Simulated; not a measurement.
# IrMn3N2CdNi3, r2SCAN: a self-consistent calculation at fixed positions

Program: an electronic-structure code (development build), plane waves with its own PAW datasets. The cell is a stack of two films. It was generated, and needn't be a real material.

## Input

Lengths are in Å, energies in eV and positions fractional. Keys for the starting density, mixing and convergence are left out.

```yaml
crystal:
  lattice:
    - [3.894711, 0.033713, -0.001379]
    - [0.033713, 4.088794, -0.061735]
    - [-0.003063, -0.137149, 8.974932]
  atoms:
    - { symbol: Ir, position: [0.217348, 0.583612, 0.146442], spin: 1.0 }
    - { symbol: Mn, position: [0.761449, 0.597075, 0.347342], spin: 4.5 }
    - { symbol: Mn, position: [0.754851, 0.05227, 0.101625], spin: 4.5 }
    - { symbol: Mn, position: [0.293804, 0.072307, 0.34805], spin: 4.5 }
    - { symbol: "N", position: [0.80504, 0.020667, 0.346265], spin: 0.0 }
    - { symbol: Cd, position: [0.224241, 0.012515, 0.623598], spin: 0.0 }
    - { symbol: Ni, position: [0.241218, 0.458283, 0.855453], spin: 2.0 }
    - { symbol: Ni, position: [0.665521, 0.992079, 0.843438], spin: 2.0 }
    - { symbol: Ni, position: [0.690945, 0.496875, 0.645744], spin: 2.0 }
    - { symbol: "N", position: [0.689652, 0.53483, 0.845352], spin: 0.0 }
kpoints:
  mp_grid: { grid: [5, 5, 2], shift: [0.0, 0.0, 0.5] }
magnetization:
  spin_polarized: true
scf:
  occupations: { method: fermi_dirac, width: 0.147 }
hamiltonian:
  pseudopotentials: { kind: paw }
  xc: r2scan
basis:
  ecutwfc: 500
```

## Result

- Free energy: -50232.1541 eV per cell, -5023.2154 eV per atom (its zero depends on the PAW datasets)
- Energy extrapolated to zero smearing: -50231.9174 eV per cell
- Valence electrons: 146
- k-points at the start of the run: 25
- Spin: collinear
- Total spin moment of the cell: about 4.7 μB

Electrons near each atom are the smooth valence density's integral over a sphere (radii in Å: Ir 1.40, Mn 1.40, N 1.02, Cd 1.40, Ni 1.38). The spheres may overlap, only waves up to 11 Å⁻¹ are summed, and the values aren't ionic charges. The spin moments are the program's own, from other spheres that don't overlap.

| Atom | Electrons | Spin moment, μB |
|---|---|---|
| Ir 1 | 15.96 | 0.14 |
| Mn 2 | 14.88 | 2.80 |
| Mn 3 | 14.11 | 3.79 |
| Mn 4 | 14.76 | -3.05 |
| N 5 | 5.08 | -0.05 |
| Cd 6 | 18.85 | -0.01 |
| Ni 7 | 17.95 | 0.19 |
| Ni 8 | 17.88 | 0.15 |
| Ni 9 | 17.86 | -0.03 |
| N 10 | 4.99 | 0.05 |

Long-wave Fourier components of the smooth valence density, as its integral over the cell times exp(-iG·r), in electrons:

| h k l | d, Å | Re | Im |
|---|---|---|---|
| 0 0 1 | 8.972 | 0.85 | 10.7 |
| 0 0 2 | 4.486 | -25.0 | 4.61 |
| 0 1 0 | 4.087 | 2.55 | -0.26 |
| 1 0 0 | 3.894 | -9.40 | 4.13 |
| 0 1 -1 | 3.763 | -11.1 | 4.92 |
| 0 1 1 | 3.677 | 1.58 | -5.80 |
| 1 0 -1 | 3.573 | 0.82 | 12.7 |
| 1 0 1 | 3.572 | -1.94 | -8.42 |
| 0 1 -2 | 3.068 | 5.23 | -1.87 |
| 0 0 3 | 2.991 | 3.30 | 4.22 |
| 0 1 2 | 2.977 | 8.16 | -2.77 |
| 1 0 -2 | 2.941 | 8.17 | 5.66 |
| 1 0 2 | 2.940 | -0.15 | -8.80 |
| 1 1 0 | 2.843 | -9.88 | 1.40 |

This state isn't known to be the ground state.
